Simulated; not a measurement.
# Co2RbO6Li7, BLYP +U: a self-consistent calculation at fixed positions

Program: an electronic-structure code (development build), plane waves with its own PAW datasets. The cell is a known structure type with other elements put in, at an estimated volume. It was generated, and needn't be a real material.

## Input

Lengths are in Å, energies in eV and positions fractional. Keys for the starting density, mixing and convergence are left out.

```yaml
crystal:
  lattice:
    - [0.0, 3.95120891, 0.0]
    - [4.89702513, -1.97560395, 0.0]
    - [0.17568228, 0.0, -9.67778]
  atoms:
    - { symbol: Co, position: [0.5833, 0.1666, 0.7589] }
    - { symbol: Co, position: [0.4167, 0.8334, 0.2411] }
    - { symbol: Rb, position: [0.0, 0.0, 0.0] }
    - { symbol: O, position: [0.6755, 0.351, 0.6058] }
    - { symbol: O, position: [0.3245, 0.649, 0.3942] }
    - { symbol: O, position: [0.3158, 0.6316, 0.1069] }
    - { symbol: O, position: [0.6842, 0.3684, 0.8931] }
    - { symbol: Li, position: [0.2728, 0.5456, 0.8967] }
    - { symbol: Li, position: [0.7272, 0.4544, 0.1033] }
    - { symbol: Li, position: [0.5, 0.0, 0.5] }
    - { symbol: Li, position: [0.8531, 0.7062, 0.7227] }
    - { symbol: Li, position: [0.1469, 0.2938, 0.2773] }
    - { symbol: O, position: [0.417, 0.834, 0.7323] }
    - { symbol: O, position: [0.583, 0.166, 0.2677] }
    - { symbol: Li, position: [0.2352, 0.4704, 0.5934] }
    - { symbol: Li, position: [0.7648, 0.5296, 0.4066] }
  symmetry: { detect: false, time_reversal: true }
kpoints:
  mp_grid: { grid: [5, 4, 2], shift: [0.0, 0.0, 0.5] }
magnetization:
  spin_polarized: true
scf:
  occupations: { method: fermi_dirac }
  lower_state_search: "off"
hamiltonian:
  pseudopotentials: { kind: paw }
  xc: blyp
  hubbard:
    projectors: all-electron-ortho-atomic
    sites: [{ species: Co, l: d, u_eff: 3.38 }]
basis:
  ecutwfc: 420
```

## Result

- Free energy: -18404.8595 eV per cell, -1150.3037 eV per atom (its zero depends on the PAW datasets)
- Energy extrapolated to zero smearing: -18404.8595 eV per cell
- Valence electrons: 100
- k-points at the start of the run: 20
- Spin: collinear
- Total spin moment of the cell: about 0.0 μB

Electrons near each atom are the smooth valence density's integral over a sphere (radii in Å: Co 1.39, Rb 1.40, O 0.95, Li 1.40). The spheres may overlap, only waves up to 11 Å⁻¹ are summed, and the values aren't ionic charges. The spin moments are the program's own, from other spheres that don't overlap.

| Atom | Electrons | Spin moment, μB |
|---|---|---|
| Co 1 | 18.88 | -2.06 |
| Co 2 | 18.88 | 2.06 |
| Rb 3 | 7.59 | 0.00 |
| O 4 | 5.78 | -0.11 |
| O 5 | 5.78 | 0.11 |
| O 6 | 5.81 | 0.15 |
| O 7 | 5.81 | -0.15 |
| Li 8 | 3.07 | 0.00 |
| Li 9 | 3.07 | 0.00 |
| Li 10 | 3.05 | 0.00 |
| Li 11 | 3.11 | 0.00 |
| Li 12 | 3.11 | 0.00 |
| O 13 | 5.81 | -0.14 |
| O 14 | 5.81 | 0.14 |
| Li 15 | 3.13 | 0.00 |
| Li 16 | 3.13 | 0.00 |

Long-wave Fourier components of the smooth valence density, as its integral over the cell times exp(-iG·r), in electrons:

| h k l | d, Å | Re | Im |
|---|---|---|---|
| 0 0 1 | 9.678 | 4.71 | 0.00 |
| 0 1 0 | 4.896 | 4.58 | 0.00 |
| 0 0 2 | 4.839 | -27.8 | 0.00 |
| 0 1 1 | 4.401 | 25.5 | 0.00 |
| 0 1 -1 | 4.337 | -17.6 | 0.00 |
| 1 0 0 | 3.664 | -35.7 | 0.00 |
| 1 -1 0 | 3.664 | -35.7 | 0.00 |
| 0 1 2 | 3.473 | -12.6 | 0.00 |
| 1 0 1 | 3.434 | -12.0 | 0.00 |
| 1 -1 -1 | 3.434 | -12.0 | 0.00 |
| 1 0 -1 | 3.419 | 23.7 | 0.00 |
| 1 -1 1 | 3.419 | 23.7 | 0.00 |
| 0 1 -2 | 3.411 | -19.1 | 0.00 |
| 0 0 3 | 3.226 | 2.48 | 0.00 |

This state isn't known to be the ground state.
